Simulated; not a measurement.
# Mg6Pt2, ωPBEh: a self-consistent calculation at fixed positions

Program: an electronic-structure code (development build), plane waves with its own PAW datasets. The cell is strained, with displaced atoms. It was generated, and needn't be a real material.

## Input

Lengths are in Å, energies in eV and positions fractional. Keys for the starting density, mixing and convergence are left out.

```yaml
crystal:
  lattice:
    - [4.549983, 0.017069, -0.031269]
    - [-2.260209, 4.061253, -0.026102]
    - [-0.056853, -0.087625, 8.295046]
  atoms:
    - { symbol: Mg, position: [0.985705, 0.993442, 0.245316] }
    - { symbol: Mg, position: [0.99909, 0.982931, 0.744249] }
    - { symbol: Pt, position: [0.359953, 0.69093, 0.258143] }
    - { symbol: Pt, position: [0.661529, 0.344512, 0.742911] }
    - { symbol: Mg, position: [0.352157, 0.696889, 0.589733] }
    - { symbol: Mg, position: [0.624264, 0.320939, 0.0787] }
    - { symbol: Mg, position: [0.338781, 0.688281, 0.915974] }
    - { symbol: Mg, position: [0.674966, 0.346132, 0.440459] }
kpoints:
  mp_grid: { grid: [3, 3, 1], shift: [0, 0, 0] }
magnetization:
  spin_polarized: false
scf:
  occupations: { method: fermi_dirac, width: 0.0291 }
hamiltonian:
  pseudopotentials: { kind: paw }
  xc: wpbeh
basis:
  ecutwfc: 420
```

## Result

The hybrid ran on the mesh above. Its free energy and density were then corrected to a 5×5×2 mesh, by adding the change that a PBE run showed between the two meshes.

- Free energy: -36580.0496 eV per cell, -4572.5062 eV per atom (its zero depends on the PAW datasets)
- Valence electrons: 96
- k-points at the start of the run: 5
- Spin: not polarised

Electrons near each atom are the smooth valence density's integral over a sphere (radii in Å: Mg 1.40, Pt 1.40). The spheres may overlap, only waves up to 11 Å⁻¹ are summed, and the values aren't ionic charges.

| Atom | Electrons |
|---|---|
| Mg 1 | 9.12 |
| Mg 2 | 9.14 |
| Pt 3 | 17.03 |
| Pt 4 | 17.10 |
| Mg 5 | 9.07 |
| Mg 6 | 8.96 |
| Mg 7 | 8.99 |
| Mg 8 | 9.06 |

Long-wave Fourier components of the smooth valence density, as its integral over the cell times exp(-iG·r), in electrons:

| h k l | d, Å | Re | Im |
|---|---|---|---|
| 0 0 1 | 8.293 | -1.99 | 1.87 |
| 0 0 2 | 4.147 | -25.8 | -2.42 |
| 0 1 0 | 4.069 | -10.3 | 3.80 |
| 1 0 0 | 3.983 | -18.2 | 1.39 |
| 1 -1 0 | 3.959 | -11.7 | -2.41 |
| 0 1 -1 | 3.683 | -7.67 | 1.87 |
| 0 1 1 | 3.623 | 10.1 | -2.56 |
| 1 0 -1 | 3.622 | 7.76 | -2.81 |
| 1 -1 -1 | 3.575 | -9.83 | 0.99 |
| 1 -1 1 | 3.570 | 12.7 | -1.16 |
| 1 0 1 | 3.560 | -8.61 | -1.21 |
| 0 1 -2 | 2.935 | -8.37 | -2.65 |
| 1 0 -2 | 2.905 | -12.0 | -1.02 |
| 0 1 2 | 2.875 | -13.9 | -4.94 |

This state isn't known to be the ground state.
